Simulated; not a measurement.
# CuNb2P2O8, a composed functional: a self-consistent calculation at fixed positions

Program: an electronic-structure code (development build), plane waves with its own PAW datasets. The cell is a known structure type with other elements put in, at an estimated volume. It was generated, and needn't be a real material.

## Input

Lengths are in Å, energies in eV and positions fractional. Keys for the starting density, mixing and convergence are left out.

```yaml
crystal:
  lattice:
    - [4.84692, 0.0, 0.0]
    - [1.938467, 5.066784, 0.0]
    - [0.395094, 1.955047, 6.313431]
  atoms:
    - { symbol: Cu, position: [0.5, 0.0, 0.5] }
    - { symbol: Nb, position: [0.21184, 0.73817, 0.19171] }
    - { symbol: Nb, position: [0.78816, 0.26183, 0.80829] }
    - { symbol: P, position: [0.8665, 0.3392, 0.28146] }
    - { symbol: P, position: [0.1335, 0.6608, 0.71854] }
    - { symbol: O, position: [0.1796, 0.3337, 0.3316] }
    - { symbol: O, position: [0.8204, 0.6663, 0.6684] }
    - { symbol: O, position: [0.7335, 0.2257, 0.493] }
    - { symbol: O, position: [0.2665, 0.7743, 0.507] }
    - { symbol: O, position: [0.8902, 0.1502, 0.141] }
    - { symbol: O, position: [0.1098, 0.8498, 0.859] }
    - { symbol: O, position: [0.6756, 0.6372, 0.1722] }
    - { symbol: O, position: [0.3244, 0.3628, 0.8278] }
kpoints:
  mp_grid: { grid: [4, 4, 3], shift: [0.0, 0.0, 0.0] }
magnetization:
  spin_polarized: false
scf:
  occupations: { method: fermi_dirac, width: 0.0141 }
  lower_state_search: "off"
hamiltonian:
  pseudopotentials: { kind: paw }
  xc: { exchange: pbe, correlation: lda }
basis:
  ecutwfc: 420
```

## Result

- Free energy: -21997.2426 eV per cell, -1692.0956 eV per atom (its zero depends on the PAW datasets)
- Energy extrapolated to zero smearing: -21997.2364 eV per cell
- Valence electrons: 103
- k-points at the start of the run: 26
- Spin: not polarised

Electrons near each atom are the smooth valence density's integral over a sphere (radii in Å: Cu 1.40, Nb 1.40, P 1.39, O 0.95). The spheres may overlap, only waves up to 11 Å⁻¹ are summed, and the values aren't ionic charges.

| Atom | Electrons |
|---|---|
| Cu 1 | 19.08 |
| Nb 2 | 11.41 |
| Nb 3 | 11.41 |
| P 4 | 9.66 |
| P 5 | 9.66 |
| O 6 | 5.95 |
| O 7 | 5.95 |
| O 8 | 5.97 |
| O 9 | 5.97 |
| O 10 | 5.98 |
| O 11 | 5.98 |
| O 12 | 5.96 |
| O 13 | 5.96 |

Long-wave Fourier components of the smooth valence density, as its integral over the cell times exp(-iG·r), in electrons:

| h k l | d, Å | Re | Im |
|---|---|---|---|
| 0 0 1 | 6.313 | -15.8 | 0.00 |
| 0 1 0 | 4.840 | 7.67 | 0.00 |
| 0 1 1 | 4.545 | -10.2 | 0.00 |
| 1 0 0 | 4.521 | -1.53 | 0.00 |
| 1 1 0 | 4.115 | 7.72 | 0.00 |
| 1 1 1 | 3.823 | 12.0 | 0.00 |
| 1 0 -1 | 3.770 | 24.8 | 0.00 |
| 1 0 1 | 3.588 | 12.0 | 0.00 |
| 0 1 -1 | 3.388 | -17.7 | 0.00 |
| 1 1 -1 | 3.165 | 26.9 | 0.00 |
| 0 0 2 | 3.157 | -1.35 | 0.00 |
| 0 1 2 | 3.096 | 39.6 | 0.00 |
| 1 -1 0 | 2.838 | -25.5 | 0.00 |
| 1 -1 -1 | 2.814 | 10.4 | 0.00 |

This state isn't known to be the ground state.
